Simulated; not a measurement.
# Cs3Te2O8H, PBE: a self-consistent calculation at fixed positions

Program: an electronic-structure code (development build), plane waves with its own PAW datasets. The cell is a known structure type with other elements put in, at an estimated volume. It was generated, and needn't be a real material.

## Input

Lengths are in Å, energies in eV and positions fractional. Keys for the starting density, mixing and convergence are left out.

```yaml
crystal:
  lattice:
    - [5.500548, 3.22284, 0.0]
    - [5.500548, -3.22284, 0.0]
    - [3.246097, 0.0, -7.881477]
  atoms:
    - { symbol: Cs, position: [0.0, 0.0, 0.0] }
    - { symbol: Cs, position: [0.19775, 0.19775, 0.39309] }
    - { symbol: Cs, position: [0.80225, 0.80225, 0.60691] }
    - { symbol: Te, position: [0.42695, 0.42695, 0.76459] }
    - { symbol: Te, position: [0.57305, 0.57305, 0.23541] }
    - { symbol: O, position: [0.6984, 0.27338, 0.30997] }
    - { symbol: O, position: [0.72662, 0.3016, 0.69003] }
    - { symbol: O, position: [0.3016, 0.72662, 0.69003] }
    - { symbol: O, position: [0.27338, 0.6984, 0.30997] }
    - { symbol: O, position: [0.39012, 0.39012, 0.97966] }
    - { symbol: O, position: [0.60988, 0.60988, 0.02034] }
    - { symbol: O, position: [0.28684, 0.28684, 0.73664] }
    - { symbol: O, position: [0.71316, 0.71316, 0.26336] }
    - { symbol: H, position: [0.5, 0.5, 0.0] }
kpoints:
  mp_grid: { grid: [4, 4, 3], shift: [0.5, 0.5, 0.5] }
magnetization:
  spin_polarized: false
scf:
  occupations: { method: fermi_dirac }
  lower_state_search: "off"
hamiltonian:
  pseudopotentials: { kind: paw }
  xc: pbe
basis:
  ecutwfc: 420
```

## Result

- Free energy: -35519.4782 eV per cell, -2537.1056 eV per atom (its zero depends on the PAW datasets)
- Energy extrapolated to zero smearing: -35519.4782 eV per cell
- Valence electrons: 108
- k-points at the start of the run: 16
- Spin: not polarised

Electrons near each atom are the smooth valence density's integral over a sphere (radii in Å: Cs 1.40, Te 1.40, O 0.95, H 0.66). The spheres may overlap, only waves up to 11 Å⁻¹ are summed, and the values aren't ionic charges.

| Atom | Electrons |
|---|---|
| Cs 1 | 6.70 |
| Cs 2 | 6.70 |
| Cs 3 | 6.70 |
| Te 4 | 17.46 |
| Te 5 | 17.46 |
| O 6 | 5.92 |
| O 7 | 5.92 |
| O 8 | 5.92 |
| O 9 | 5.92 |
| O 10 | 5.91 |
| O 11 | 5.91 |
| O 12 | 5.92 |
| O 13 | 5.92 |
| H 14 | 0.70 |

Long-wave Fourier components of the smooth valence density, as its integral over the cell times exp(-iG·r), in electrons:

| h k l | d, Å | Re | Im |
|---|---|---|---|
| 0 0 1 | 7.881 | 1.18 | 0.00 |
| 0 1 0 | 5.445 | -30.1 | 0.00 |
| 1 0 0 | 5.445 | -30.1 | 0.00 |
| 1 1 1 | 5.288 | -16.8 | 0.00 |
| 1 1 0 | 5.086 | 26.6 | 0.00 |
| 0 1 1 | 4.979 | 9.21 | 0.00 |
| 1 0 1 | 4.979 | 9.21 | 0.00 |
| 0 1 -1 | 4.105 | -21.1 | 0.00 |
| 1 0 -1 | 4.105 | -21.1 | 0.00 |
| 0 0 2 | 3.941 | -30.0 | 0.00 |
| 1 1 2 | 3.921 | -15.4 | 0.00 |
| 1 1 -1 | 3.682 | 28.9 | 0.00 |
| 0 1 2 | 3.555 | 29.9 | 0.00 |
| 1 0 2 | 3.555 | 29.9 | 0.00 |

This state isn't known to be the ground state.
